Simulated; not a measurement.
# PbF3Rb, r2SCAN: a self-consistent calculation at fixed positions

Program: an electronic-structure code (development build), plane waves with its own PAW datasets. The cell is a known structure type with other elements put in, then strained and with its atoms displaced. It was generated, and needn't be a real material.

## Input

Lengths are in Å, energies in eV and positions fractional. Keys for the starting density, mixing and convergence are left out.

```yaml
crystal:
  lattice:
    - [4.606646, 0.009119, 0.004062]
    - [0.009119, 4.633089, 0.054234]
    - [0.004062, 0.054234, 4.617262]
  atoms:
    - { symbol: Pb, position: [0.017682, 0.03923, 0.002278] }
    - { symbol: F, position: [0.477701, 0.976311, 0.989937] }
    - { symbol: F, position: [0.00952, 0.478193, 0.031722] }
    - { symbol: F, position: [0.988217, 0.994109, 0.485268] }
    - { symbol: Rb, position: [0.467371, 0.488733, 0.45179] }
kpoints:
  mp_grid: { grid: [4, 4, 4], shift: [0.0, 0.0, 0.0] }
magnetization:
  spin_polarized: false
scf:
  occupations: { method: fermi_dirac, width: 0.0124 }
  lower_state_search: "off"
hamiltonian:
  pseudopotentials: { kind: paw }
  xc: r2scan
basis:
  ecutwfc: 500
```

## Result

- Free energy: -17631.8951 eV per cell, -3526.3790 eV per atom (its zero depends on the PAW datasets)
- Energy extrapolated to zero smearing: -17631.8951 eV per cell
- Valence electrons: 44
- k-points at the start of the run: 36
- Spin: not polarised

Electrons near each atom are the smooth valence density's integral over a sphere (radii in Å: Pb 1.40, F 0.96, Rb 1.40). The spheres may overlap, only waves up to 11 Å⁻¹ are summed, and the values aren't ionic charges.

| Atom | Electrons |
|---|---|
| Pb 1 | 12.13 |
| F 2 | 6.74 |
| F 3 | 6.77 |
| F 4 | 6.73 |
| Rb 5 | 7.44 |

Long-wave Fourier components of the smooth valence density, as the integral over the cell of the density times exp(-iG·r), in electrons:

| h k l | d, Å | Re | Im |
|---|---|---|---|
| 0 1 0 | 4.632 | 10.3 | -2.55 |
| 0 0 1 | 4.616 | 10.7 | -3.43 |
| 1 0 0 | 4.607 | 10.7 | -3.14 |
| 0 1 1 | 3.309 | 6.40 | 0.53 |
| 1 1 0 | 3.273 | 6.52 | -2.94 |
| 1 0 1 | 3.264 | 6.30 | -2.32 |
| 1 -1 0 | 3.260 | 6.91 | 3.11 |
| 1 0 -1 | 3.258 | 6.82 | -0.75 |
| 0 1 -1 | 3.232 | 6.83 | -3.98 |
| 1 1 1 | 2.692 | -11.9 | -6.51 |
| 1 -1 -1 | 2.682 | -12.5 | 2.22 |
| 1 1 -1 | 2.648 | -12.4 | -4.73 |
| 1 -1 1 | 2.644 | -11.6 | 0.39 |
| 0 2 0 | 2.316 | 21.1 | 0.76 |

This state isn't known to be the ground state.
